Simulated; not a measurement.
# Cr8Rb4, r2SCAN: a self-consistent calculation at fixed positions

Program: an electronic-structure code (development build), plane waves with its own PAW datasets. The cell is a slab in vacuum. It was generated, and needn't be a real material.

## Input

Lengths are in Å, energies in eV and positions fractional. Keys for the starting density, mixing and convergence are left out.

```yaml
crystal:
  lattice:
    - [11.157556, 0.0, 0.0]
    - [-1.555851, -5.606735, 0.0]
    - [0.0, 0.0, 20.85835252]
  atoms:
    - { symbol: Cr, position: [0.057709, 0.210905, 0.59229326] }
    - { symbol: Cr, position: [0.688683, 0.28147, 0.44155584] }
    - { symbol: Cr, position: [0.160817, 0.501442, 0.48096687] }
    - { symbol: Cr, position: [0.580216, 0.473522, 0.54669302] }
    - { symbol: Cr, position: [0.169753, 0.965848, 0.4817489] }
    - { symbol: Cr, position: [0.697533, 0.779748, 0.43737177] }
    - { symbol: Rb, position: [0.91242, 0.624188, 0.53916401] }
    - { symbol: Rb, position: [0.429549, 0.89609, 0.50813601] }
    - { symbol: Rb, position: [0.429756, 0.369312, 0.40751061] }
    - { symbol: Rb, position: [0.728302, 0.028754, 0.59248939] }
    - { symbol: Cr, position: [0.930759, 0.14049, 0.46280555] }
    - { symbol: Cr, position: [0.311303, 0.291845, 0.57123885] }
kpoints:
  mp_grid: { grid: [2, 3, 1], shift: [0.0, 0.5, 0.0] }
magnetization:
  spin_polarized: false
scf:
  occupations: { method: fermi_dirac, width: 0.0419 }
  lower_state_search: "off"
hamiltonian:
  pseudopotentials: { kind: paw }
  xc: r2scan
efield:
  axis: 3
  dipole_correction: true
basis:
  ecutwfc: 500
```

## Result

- Free energy: -40133.9133 eV per cell, -3344.4928 eV per atom (its zero depends on the PAW datasets)
- Energy extrapolated to zero smearing: -40133.8318 eV per cell
- Valence electrons: 148
- k-points at the start of the run: 4
- Spin: not polarised

Electrons near each atom are the smooth valence density's integral over a sphere (radii in Å: Cr 1.40, Rb 1.40). The spheres may overlap, only waves up to 11 Å⁻¹ are summed, and the values aren't ionic charges.

| Atom | Electrons |
|---|---|
| Cr 1 | 12.80 |
| Cr 2 | 12.85 |
| Cr 3 | 12.86 |
| Cr 4 | 12.88 |
| Cr 5 | 12.85 |
| Cr 6 | 12.82 |
| Rb 7 | 7.53 |
| Rb 8 | 7.54 |
| Rb 9 | 7.50 |
| Rb 10 | 7.49 |
| Cr 11 | 12.78 |
| Cr 12 | 12.83 |

Long-wave Fourier components of the smooth valence density, as its integral over the cell times exp(-iG·r), in electrons:

| h k l | d, Å | Re | Im |
|---|---|---|---|
| 0 0 1 | 20.858 | -136 | 3.42 |
| 1 0 0 | 10.751 | 3.31 | 2.35 |
| 0 0 2 | 10.429 | 105 | -4.13 |
| 1 0 1 | 9.556 | 3.31 | 3.60 |
| 1 0 -1 | 9.556 | -10.7 | -6.30 |
| 1 0 2 | 7.486 | -8.09 | -7.97 |
| 1 0 -2 | 7.486 | 17.5 | 5.20 |
| 0 0 3 | 6.953 | -64.5 | 0.88 |
| 1 0 3 | 5.838 | 10.1 | 8.53 |
| 1 0 -3 | 5.838 | -22.5 | 2.01 |
| 1 -1 0 | 5.626 | 25.0 | 9.33 |
| 0 1 0 | 5.607 | -2.37 | -29.7 |
| 1 -1 1 | 5.432 | -24.7 | -1.59 |
| 1 -1 -1 | 5.432 | -17.9 | -13.1 |

This state isn't known to be the ground state.
